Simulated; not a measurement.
# PtIn2, r2SCAN: a self-consistent calculation at fixed positions

Program: an electronic-structure code (development build), plane waves with its own PAW datasets. The cell is strained, with displaced atoms. It was generated, and needn't be a real material.

## Input

Lengths are in Å, energies in eV and positions fractional. Keys for the starting density, mixing and convergence are left out.

```yaml
crystal:
  lattice:
    - [0.032222, 3.074928, 3.005787]
    - [3.06827, -0.031606, 3.069614]
    - [3.150281, 3.220765, -0.113616]
  atoms:
    - { symbol: Pt, position: [0.989123, 0.9838, 0.019427] }
    - { symbol: In, position: [0.247653, 0.242459, 0.239713] }
    - { symbol: In, position: [0.730059, 0.750599, 0.765939] }
kpoints:
  mp_grid: { grid: [5, 5, 5], shift: [0.5, 0.5, 0.0] }
magnetization:
  spin_polarized: false
scf:
  occupations: { method: fermi_dirac }
  lower_state_search: "off"
hamiltonian:
  pseudopotentials: { kind: paw }
  xc: r2scan
basis:
  ecutwfc: 500
```

## Result

- Free energy: -23761.9207 eV per cell, -7920.6402 eV per atom (its zero depends on the PAW datasets)
- Energy extrapolated to zero smearing: -23761.9088 eV per cell
- Valence electrons: 44
- k-points at the start of the run: 63
- Spin: not polarised

Electrons near each atom are the smooth valence density's integral over a sphere (radii in Å: Pt 1.40, In 1.40). The spheres may overlap, only waves up to 11 Å⁻¹ are summed, and the values aren't ionic charges.

| Atom | Electrons |
|---|---|
| Pt 1 | 17.32 |
| In 2 | 11.67 |
| In 3 | 11.65 |

Long-wave Fourier components of the smooth valence density, as the integral over the cell of the density times exp(-iG·r), in electrons:

| h k l | d, Å | Re | Im |
|---|---|---|---|
| 0 0 1 | 3.729 | 14.3 | -1.61 |
| 0 1 0 | 3.601 | 13.0 | 1.30 |
| 1 1 1 | 3.553 | 11.6 | 0.53 |
| 1 0 0 | 3.506 | 11.4 | 0.78 |
| 1 0 1 | 3.158 | -4.32 | -1.44 |
| 0 1 1 | 3.091 | -4.18 | -0.29 |
| 1 1 0 | 3.091 | -4.38 | 0.48 |
| 0 1 -1 | 2.274 | 18.9 | 2.18 |
| 1 1 2 | 2.250 | 18.7 | 0.06 |
| 1 0 -1 | 2.202 | 18.0 | 2.34 |
| 1 -1 0 | 2.171 | 17.8 | 0.27 |
| 1 2 1 | 2.170 | 17.7 | 2.10 |
| 2 1 1 | 2.149 | 17.5 | 2.33 |
| 1 0 2 | 1.950 | 4.91 | -1.10 |

This state isn't known to be the ground state.
